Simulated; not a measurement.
# V3Ni, a composed functional: a self-consistent calculation at fixed positions

Program: an electronic-structure code (development build), plane waves with its own PAW datasets. The cell is a known structure type with other elements put in, at an estimated volume. It was generated, and needn't be a real material.

## Input

Lengths are in Å, energies in eV and positions fractional. Keys for the starting density, mixing and convergence are left out.

```yaml
crystal:
  lattice:
    - [3.79067465, 0.0, 0.0]
    - [0.0, 3.79067465, 0.0]
    - [0.0, 0.0, 3.79067465]
  atoms:
    - { symbol: V, position: [0.0, 0.5, 0.5], spin: 2.0 }
    - { symbol: V, position: [0.5, 0.0, 0.5], spin: -2.0 }
    - { symbol: V, position: [0.5, 0.5, 0.0], spin: 2.0 }
    - { symbol: Ni, position: [0.0, 0.0, 0.0], spin: -2.0 }
kpoints:
  mp_grid: { grid: [5, 5, 5], shift: [0, 0, 0] }
magnetization:
  spin_polarized: true
scf:
  occupations: { method: gaussian, width: 0.0151 }
hamiltonian:
  pseudopotentials: { kind: paw }
  xc: { preset: r2scan0, exx: 0.249 }
basis:
  ecutwfc: 500
```

## Result

- Free energy: -14587.7005 eV per cell, -3646.9251 eV per atom (its zero depends on the PAW datasets)
- Energy extrapolated to zero smearing: -14587.7005 eV per cell
- Valence electrons: 57
- k-points at the start of the run: 18
- Spin: collinear
- Total spin moment of the cell: about 1.9 μB

Electrons near each atom are the smooth valence density's integral over a sphere (radii in Å: V 1.40, Ni 1.38). The spheres may overlap, only waves up to 11 Å⁻¹ are summed, and the values aren't ionic charges. The spin moments are the program's own, from other spheres that don't overlap.

| Atom | Electrons | Spin moment, μB |
|---|---|---|
| V 1 | 12.33 | 2.16 |
| V 2 | 12.34 | -1.91 |
| V 3 | 12.34 | 2.14 |
| Ni 4 | 17.88 | -0.83 |

Long-wave Fourier components of the smooth valence density, as the integral over the cell of the density times exp(-iG·r), in electrons:

| h k l | d, Å | Re | Im |
|---|---|---|---|
| 0 0 1 | 3.791 | 5.34 | 0.00 |
| 0 1 0 | 3.791 | 5.38 | 0.00 |
| 1 0 0 | 3.791 | 5.35 | 0.00 |
| 0 1 1 | 2.680 | 5.26 | 0.00 |
| 0 1 -1 | 2.680 | 5.27 | 0.00 |
| 1 0 1 | 2.680 | 5.24 | 0.00 |
| 1 0 -1 | 2.680 | 5.24 | 0.00 |
| 1 1 0 | 2.680 | 5.29 | 0.00 |
| 1 -1 0 | 2.680 | 5.29 | 0.00 |
| 1 1 1 | 2.188 | 30.0 | 0.00 |
| 1 1 -1 | 2.188 | 30.0 | 0.00 |
| 1 -1 1 | 2.188 | 30.0 | 0.00 |
| 1 -1 -1 | 2.188 | 30.0 | 0.00 |
| 0 0 2 | 1.895 | 26.0 | 0.00 |

This state isn't known to be the ground state.
